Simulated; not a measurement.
# Pd4Ag4S4, r2SCAN with spin-orbit coupling: a self-consistent calculation at fixed positions

Program: an electronic-structure code (development build), plane waves with its own PAW datasets. The cell is a known structure type with other elements put in, at an estimated volume. It was generated, and needn't be a real material.

## Input

Lengths are in Å, energies in eV and positions fractional. Keys for the starting density, mixing and convergence are left out.

```yaml
crystal:
  lattice:
    - [4.133554, 0.0, 0.0]
    - [0.0, 6.732985, 0.0]
    - [0.0, 0.0, 8.099601]
  atoms:
    - { symbol: Pd, position: [0.0, 0.5674, 0.7297] }
    - { symbol: Pd, position: [0.0, 0.4326, 0.2297] }
    - { symbol: Pd, position: [0.5, 0.0663, 0.7424] }
    - { symbol: Pd, position: [0.5, 0.9337, 0.2424] }
    - { symbol: Ag, position: [0.0, 0.944, 0.5] }
    - { symbol: Ag, position: [0.0, 0.056, 0.0] }
    - { symbol: Ag, position: [0.5, 0.4402, 0.9728] }
    - { symbol: Ag, position: [0.5, 0.5598, 0.4728] }
    - { symbol: S, position: [0.0, 0.2161, 0.7215] }
    - { symbol: S, position: [0.0, 0.7839, 0.2215] }
    - { symbol: S, position: [0.5, 0.7133, 0.7594] }
    - { symbol: S, position: [0.5, 0.2867, 0.2594] }
kpoints:
  mp_grid: { grid: [4, 3, 3], shift: [0.0, 0.0, 0.0] }
magnetization:
  noncollinear: true
  spin_orbit: true
scf:
  occupations: { method: gaussian, width: 0.1253 }
hamiltonian:
  pseudopotentials: { kind: paw_fr }
  xc: r2scan
basis:
  ecutwfc: 500
```

## Result

- Free energy: -61922.1140 eV per cell, -5160.1762 eV per atom (its zero depends on the PAW datasets)
- Energy extrapolated to zero smearing: -61922.0902 eV per cell
- Valence electrons: 172
- k-points at the start of the run: 12
- Spin: spinor wavefunctions, with every site's spin moment under 0.01 μB

Electrons near each atom are the smooth valence density's integral over a sphere (radii in Å: Pd 1.40, Ag 1.40, S 1.32). The spheres may overlap, only waves up to 11 Å⁻¹ are summed, and the values aren't ionic charges.

| Atom | Electrons |
|---|---|
| Pd 1 | 17.48 |
| Pd 2 | 17.48 |
| Pd 3 | 17.47 |
| Pd 4 | 17.47 |
| Ag 5 | 18.02 |
| Ag 6 | 18.02 |
| Ag 7 | 18.02 |
| Ag 8 | 18.02 |
| S 9 | 5.58 |
| S 10 | 5.58 |
| S 11 | 5.58 |
| S 12 | 5.58 |

Long-wave Fourier components of the smooth valence density, as its integral over the cell times exp(-iG·r), in electrons:

| h k l | d, Å | Re | Im |
|---|---|---|---|
| 0 1 0 | 6.733 | 0.21 | 0.00 |
| 0 1 1 | 5.178 | 1.84 | -21.9 |
| 0 1 -1 | 5.178 | -1.84 | -21.9 |
| 0 0 2 | 4.050 | -11.1 | -1.42 |
| 1 1 0 | 3.523 | 7.50 | 0.00 |
| 1 -1 0 | 3.523 | 7.50 | 0.00 |
| 0 1 2 | 3.470 | 1.17 | -5.57 |
| 0 1 -2 | 3.470 | 1.17 | 5.57 |
| 0 2 0 | 3.366 | 63.4 | 0.00 |
| 1 1 1 | 3.230 | -10.4 | -0.63 |
| 1 1 -1 | 3.230 | 10.4 | -0.63 |
| 1 -1 1 | 3.230 | 10.4 | 0.63 |
| 1 -1 -1 | 3.230 | -10.4 | 0.63 |
| 0 2 1 | 3.109 | 37.2 | 4.05 |

This state isn't known to be the ground state.
